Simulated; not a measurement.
# As4Sc4, PBE: a self-consistent calculation at fixed positions

Program: an electronic-structure code (development build), plane waves with its own PAW datasets. The cell is strained, with displaced atoms. It was generated, and needn't be a real material.

## Input

Lengths are in Å, energies in eV and positions fractional. Keys for the starting density, mixing and convergence are left out.

```yaml
crystal:
  lattice:
    - [-2.806783, 2.747583, 5.562917]
    - [2.737097, -3.089587, 5.699075]
    - [2.573171, 2.719816, -0.102923]
  atoms:
    - { symbol: As, position: [0.251182, 0.248351, 0.00987] }
    - { symbol: As, position: [0.25241, 0.728439, 0.506796] }
    - { symbol: As, position: [0.741398, 0.266619, 0.498733] }
    - { symbol: As, position: [0.732897, 0.747987, 0.948837] }
    - { symbol: Sc, position: [0.984728, 0.009237, 0.03248] }
    - { symbol: Sc, position: [0.999451, 0.497106, 0.485223] }
    - { symbol: Sc, position: [0.502354, 0.006808, 0.476672] }
    - { symbol: Sc, position: [0.496326, 0.484389, 0.989346] }
kpoints:
  mp_grid: { grid: [3, 3, 5], shift: [0.5, 0.0, 0.5] }
magnetization:
  spin_polarized: false
scf:
  occupations: { method: fermi_dirac }
  lower_state_search: "off"
hamiltonian:
  pseudopotentials: { kind: paw }
  xc: pbe
basis:
  ecutwfc: 420
```

## Result

- Free energy: -27978.0942 eV per cell, -3497.2618 eV per atom (its zero depends on the PAW datasets)
- Energy extrapolated to zero smearing: -27978.0749 eV per cell
- Valence electrons: 104
- k-points at the start of the run: 23
- Spin: not polarised

Electrons near each atom are the smooth valence density's integral over a sphere (radii in Å: As 1.40, Sc 1.40). The spheres may overlap, only waves up to 11 Å⁻¹ are summed, and the values aren't ionic charges.

| Atom | Electrons |
|---|---|
| As 1 | 14.27 |
| As 2 | 14.18 |
| As 3 | 14.33 |
| As 4 | 14.21 |
| Sc 5 | 9.44 |
| Sc 6 | 9.55 |
| Sc 7 | 9.51 |
| Sc 8 | 9.63 |

Long-wave Fourier components of the smooth valence density, as its integral over the cell times exp(-iG·r), in electrons:

| h k l | d, Å | Re | Im |
|---|---|---|---|
| 0 1 0 | 6.639 | -3.32 | -2.09 |
| 1 0 0 | 6.442 | -2.57 | 0.75 |
| 1 1 0 | 5.623 | -0.08 | 1.08 |
| 1 -1 0 | 4.018 | 0.11 | 1.34 |
| 0 0 1 | 3.735 | -0.66 | 0.53 |
| 1 2 0 | 3.439 | -3.03 | -0.85 |
| 0 1 -1 | 3.363 | 7.28 | 1.21 |
| 2 1 0 | 3.356 | 3.56 | -0.38 |
| 0 2 0 | 3.319 | -15.5 | -0.95 |
| 1 0 1 | 3.248 | -3.98 | -2.07 |
| 2 0 0 | 3.221 | -15.5 | -1.50 |
| 1 0 -1 | 3.215 | 2.63 | 1.55 |
| 1 1 -1 | 3.188 | -15.6 | 0.46 |
| 0 1 1 | 3.157 | -2.17 | -3.31 |

This state isn't known to be the ground state.
